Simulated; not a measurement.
# Ru2O4, PBE +U: a self-consistent calculation at fixed positions

Program: an electronic-structure code (development build), plane waves with its own PAW datasets. The cell is a known structure type with other elements put in, at an estimated volume. It was generated, and needn't be a real material.

## Input

Lengths are in Å, energies in eV and positions fractional. Keys for the starting density, mixing and convergence are left out.

```yaml
crystal:
  lattice:
    - [4.70641319, 0.0, 0.0]
    - [0.0, 4.70641319, 0.0]
    - [0.0, 0.0, 3.0937686]
  atoms:
    - { symbol: Ru, position: [0.0, 0.0, 0.0], spin: 4.0 }
    - { symbol: Ru, position: [0.5, 0.5, 0.5], spin: 4.0 }
    - { symbol: O, position: [0.304, 0.304, 0.0] }
    - { symbol: O, position: [0.696, 0.696, 0.0] }
    - { symbol: O, position: [0.804, 0.196, 0.5] }
    - { symbol: O, position: [0.196, 0.804, 0.5] }
kpoints:
  mp_grid: { grid: [4, 4, 6], shift: [0.0, 0.0, 0.0] }
magnetization:
  spin_polarized: true
scf:
  occupations: { method: fermi_dirac, width: 0.029 }
hamiltonian:
  pseudopotentials: { kind: paw }
  xc: pbe
  hubbard:
    projectors: all-electron-ortho-atomic
    sites: [{ species: Ru, l: d, u_eff: 2.13 }]
basis:
  ecutwfc: 420
```

## Result

- Free energy: -14019.3375 eV per cell, -2336.5563 eV per atom (its zero depends on the PAW datasets)
- Energy extrapolated to zero smearing: -14019.3361 eV per cell
- Valence electrons: 56
- k-points at the start of the run: 52 (the crystal's symmetry wasn't imposed)
- Spin: collinear
- Total spin moment of the cell: about 0.0 μB

Electrons near each atom are the smooth valence density's integral over a sphere (radii in Å: Ru 1.40, O 0.95). The spheres may overlap, only waves up to 11 Å⁻¹ are summed, and the values aren't ionic charges. The spin moments are the program's own, from other spheres that don't overlap.

| Atom | Electrons | Spin moment, μB |
|---|---|---|
| Ru 1 | 15.41 | 0.97 |
| Ru 2 | 15.41 | -0.97 |
| O 3 | 5.67 | -0.03 |
| O 4 | 5.67 | -0.03 |
| O 5 | 5.67 | 0.03 |
| O 6 | 5.67 | 0.03 |

Long-wave Fourier components of the smooth valence density, as its integral over the cell times exp(-iG·r), in electrons:

| h k l | d, Å | Re | Im |
|---|---|---|---|
| 1 1 0 | 3.328 | 22.6 | 0.00 |
| 1 -1 0 | 3.328 | 22.6 | 0.00 |
| 0 1 1 | 2.585 | 11.1 | 0.00 |
| 0 1 -1 | 2.585 | 11.1 | 0.00 |
| 1 0 1 | 2.585 | 11.1 | 0.00 |
| 1 0 -1 | 2.585 | 11.1 | 0.00 |
| 0 2 0 | 2.353 | 3.46 | 0.00 |
| 2 0 0 | 2.353 | 3.46 | 0.00 |
| 1 1 1 | 2.266 | -12.3 | 0.00 |
| 1 1 -1 | 2.266 | -12.3 | 0.00 |
| 1 -1 1 | 2.266 | 12.3 | 0.00 |
| 1 -1 -1 | 2.266 | 12.3 | 0.00 |
| 1 2 0 | 2.105 | 7.73 | 0.00 |
| 1 -2 0 | 2.105 | -7.73 | 0.00 |

This state isn't known to be the ground state.
